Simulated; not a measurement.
# SmO6C3H3, PBE: a self-consistent calculation at fixed positions

Program: an electronic-structure code (development build), plane waves with its own PAW datasets. The cell is disordered. It was generated, and needn't be a real material.

## Input

Lengths are in Å, energies in eV and positions fractional. Keys for the starting density, mixing and convergence are left out.

```yaml
crystal:
  lattice:
    - [5.360668, -0.968658, 0.696649]
    - [0.553039, 5.200703, -0.013227]
    - [-0.850092, 0.155614, 4.83344]
  atoms:
    - { symbol: Sm, position: [0.400253, 0.513127, 0.780643] }
    - { symbol: O, position: [0.153956, 0.686936, 0.264653] }
    - { symbol: O, position: [0.67408, 0.479544, 0.297832] }
    - { symbol: O, position: [0.294484, 0.980995, 0.490849] }
    - { symbol: O, position: [0.657445, 0.032944, 0.829262] }
    - { symbol: O, position: [0.901912, 0.61437, 0.581381] }
    - { symbol: O, position: [0.611138, 0.884507, 0.368659] }
    - { symbol: C, position: [0.903952, 0.411646, 0.008232] }
    - { symbol: C, position: [0.934353, 0.006616, 0.568849] }
    - { symbol: C, position: [0.172073, 0.264597, 0.267213] }
    - { symbol: H, position: [0.77511, 0.166549, 0.298609] }
    - { symbol: H, position: [0.849185, 0.726214, 0.160933] }
    - { symbol: H, position: [0.852474, 0.76992, 0.871918] }
kpoints:
  mp_grid: { grid: [4, 4, 4], shift: [0.0, 0.5, 0.0] }
magnetization:
  spin_polarized: false
scf:
  occupations: { method: fermi_dirac }
  lower_state_search: "off"
hamiltonian:
  pseudopotentials: { kind: paw }
  xc: pbe
basis:
  ecutwfc: 420
```

## Result

- Free energy: -12412.0911 eV per cell, -954.7762 eV per atom (its zero depends on the PAW datasets)
- Energy extrapolated to zero smearing: -12411.5906 eV per cell
- Valence electrons: 67
- k-points at the start of the run: 32
- Spin: not polarised

Electrons near each atom are the smooth valence density's integral over a sphere (radii in Å: Sm 1.40, O 0.95, C 1.06, H 0.66). The spheres may overlap, only waves up to 11 Å⁻¹ are summed, and the values aren't ionic charges.

| Atom | Electrons |
|---|---|
| Sm 1 | 13.38 |
| O 2 | 5.30 |
| O 3 | 5.35 |
| O 4 | 5.29 |
| O 5 | 5.31 |
| O 6 | 5.32 |
| O 7 | 5.28 |
| C 8 | 3.08 |
| C 9 | 3.02 |
| C 10 | 3.06 |
| H 11 | 0.42 |
| H 12 | 0.43 |
| H 13 | 0.46 |

Long-wave Fourier components of the smooth valence density, as its integral over the cell times exp(-iG·r), in electrons:

| h k l | d, Å | Re | Im |
|---|---|---|---|
| 1 0 0 | 5.471 | -5.64 | 1.31 |
| 0 1 0 | 5.216 | -8.58 | 7.79 |
| 0 0 1 | 4.904 | -10.0 | 1.68 |
| 1 -1 0 | 3.919 | -0.05 | 2.50 |
| 1 0 -1 | 3.744 | -2.73 | 8.02 |
| 1 1 0 | 3.646 | 0.32 | 4.02 |
| 0 1 1 | 3.586 | -4.84 | -8.67 |
| 1 0 1 | 3.566 | -0.77 | -5.32 |
| 0 1 -1 | 3.560 | -8.14 | -3.37 |
| 1 -1 -1 | 3.124 | 6.48 | 0.94 |
| 1 -1 1 | 3.003 | -7.59 | 13.1 |
| 1 1 -1 | 2.966 | 13.2 | 0.67 |
| 1 1 1 | 2.888 | -5.04 | 9.60 |
| 2 0 0 | 2.735 | -4.15 | 1.10 |

This state isn't known to be the ground state.
